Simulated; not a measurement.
# ZrGe2Pt2, r2SCAN: a self-consistent calculation at fixed positions

Program: an electronic-structure code (development build), plane waves with its own PAW datasets. The cell is a known structure type with other elements put in, then strained and with its atoms displaced. It was generated, and needn't be a real material.

## Input

Lengths are in Å, energies in eV and positions fractional. Keys for the starting density, mixing and convergence are left out.

```yaml
crystal:
  lattice:
    - [-0.013749, 3.899671, 0.042858]
    - [3.873015, -0.013749, 0.00218]
    - [1.926819, 1.887645, -4.996791]
  atoms:
    - { symbol: Zr, position: [0.970672, 0.005885, 0.008854] }
    - { symbol: Ge, position: [0.378668, 0.340821, 0.261529] }
    - { symbol: Ge, position: [0.60306, 0.632131, 0.738545] }
    - { symbol: Pt, position: [0.754992, 0.278266, 0.481126] }
    - { symbol: Pt, position: [0.245351, 0.759888, 0.504189] }
kpoints:
  mp_grid: { grid: [5, 5, 4], shift: [0.0, 0.0, 0.0] }
magnetization:
  spin_polarized: false
scf:
  occupations: { method: fermi_dirac }
  lower_state_search: "off"
hamiltonian:
  pseudopotentials: { kind: paw }
  xc: r2scan
basis:
  ecutwfc: 500
```

## Result

- Free energy: -37874.1743 eV per cell, -7574.8349 eV per atom (its zero depends on the PAW datasets)
- Energy extrapolated to zero smearing: -37874.1320 eV per cell
- Valence electrons: 76
- k-points at the start of the run: 51
- Spin: not polarised

Electrons near each atom are the smooth valence density's integral over a sphere (radii in Å: Zr 1.40, Ge 1.40, Pt 1.40). The spheres may overlap, only waves up to 11 Å⁻¹ are summed, and the values aren't ionic charges.

| Atom | Electrons |
|---|---|
| Zr 1 | 9.95 |
| Ge 2 | 14.36 |
| Ge 3 | 14.12 |
| Pt 4 | 17.83 |
| Pt 5 | 17.86 |

Long-wave Fourier components of the smooth valence density, as its integral over the cell times exp(-iG·r), in electrons:

| h k l | d, Å | Re | Im |
|---|---|---|---|
| 0 0 1 | 5.018 | -22.3 | -1.88 |
| 1 0 0 | 3.662 | -8.48 | 0.41 |
| 0 1 0 | 3.615 | -7.28 | -1.19 |
| 0 1 1 | 3.612 | -9.17 | -1.99 |
| 1 0 1 | 3.608 | -4.46 | 0.25 |
| 1 -1 0 | 2.757 | 3.13 | -1.75 |
| 1 1 1 | 2.738 | 3.39 | 4.62 |
| 1 0 -1 | 2.567 | 15.1 | 1.96 |
| 0 1 -1 | 2.533 | 21.5 | 0.94 |
| 0 1 2 | 2.530 | 18.7 | 0.30 |
| 1 0 2 | 2.512 | 17.2 | 0.97 |
| 0 0 2 | 2.509 | 5.14 | 1.13 |
| 1 -1 -1 | 2.432 | 23.8 | 2.41 |
| 1 1 0 | 2.420 | 20.5 | -1.58 |

This state isn't known to be the ground state.
